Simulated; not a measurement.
# Pb3Te3, a composed functional: a self-consistent calculation at fixed positions

Program: an electronic-structure code (development build), plane waves with its own PAW datasets. The cell is a slab in vacuum. It was generated, and needn't be a real material.

## Input

Lengths are in Å, energies in eV and positions fractional. Keys for the starting density, mixing and convergence are left out.

```yaml
crystal:
  lattice:
    - [4.588414, 0.0, 0.0]
    - [1.905697, -3.961849, 0.0]
    - [0.0, 0.0, 19.781944]
  atoms:
    - { symbol: Pb, position: [0.27487, 0.24068, 0.146082] }
    - { symbol: Pb, position: [0.639337, 0.562355, 0.345891] }
    - { symbol: Pb, position: [0.987856, 0.912879, 0.541824] }
    - { symbol: Te, position: [0.573689, 0.594627, 0.050027] }
    - { symbol: Te, position: [0.948038, 0.905521, 0.247013] }
    - { symbol: Te, position: [0.313697, 0.251612, 0.444819] }
kpoints:
  mp_grid: { grid: [4, 5, 1], shift: [0.5, 0.5, 0.0] }
magnetization:
  spin_polarized: false
scf:
  occupations: { method: cold, width: 0.0287 }
  lower_state_search: "off"
hamiltonian:
  pseudopotentials: { kind: paw }
  xc: { exchange: r2scan, correlation: pbesol }
basis:
  ecutwfc: 500
```

## Result

- Free energy: -56820.1504 eV per cell, -9470.0251 eV per atom (its zero depends on the PAW datasets)
- Energy extrapolated to zero smearing: -56820.1504 eV per cell
- Valence electrons: 90
- k-points at the start of the run: 10
- Spin: not polarised

Electrons near each atom are the smooth valence density's integral over a sphere (radii in Å: Pb 1.40, Te 1.40). The spheres may overlap, only waves up to 11 Å⁻¹ are summed, and the values aren't ionic charges.

| Atom | Electrons |
|---|---|
| Pb 1 | 11.83 |
| Pb 2 | 11.85 |
| Pb 3 | 11.82 |
| Te 4 | 13.98 |
| Te 5 | 14.07 |
| Te 6 | 14.07 |

Long-wave Fourier components of the smooth valence density, as its integral over the cell times exp(-iG·r), in electrons:

| h k l | d, Å | Re | Im |
|---|---|---|---|
| 0 0 1 | 19.782 | -12.1 | -44.7 |
| 0 0 2 | 9.891 | 12.0 | -6.65 |
| 0 0 3 | 6.594 | -7.52 | -8.36 |
| 0 0 4 | 4.946 | 7.38 | -9.69 |
| 1 0 0 | 4.135 | -1.98 | -3.20 |
| 1 0 1 | 4.048 | -12.0 | 6.95 |
| 1 0 -1 | 4.048 | -12.2 | 2.13 |
| 0 1 0 | 3.962 | -0.19 | 0.49 |
| 0 0 5 | 3.956 | -1.97 | -6.58 |
| 0 1 1 | 3.885 | -12.3 | 6.81 |
| 0 1 -1 | 3.885 | -9.97 | 2.38 |
| 1 0 2 | 3.815 | -17.0 | -13.1 |
| 1 0 -2 | 3.815 | -6.56 | -1.12 |
| 1 1 0 | 3.799 | 3.04 | 1.14 |

This state isn't known to be the ground state.
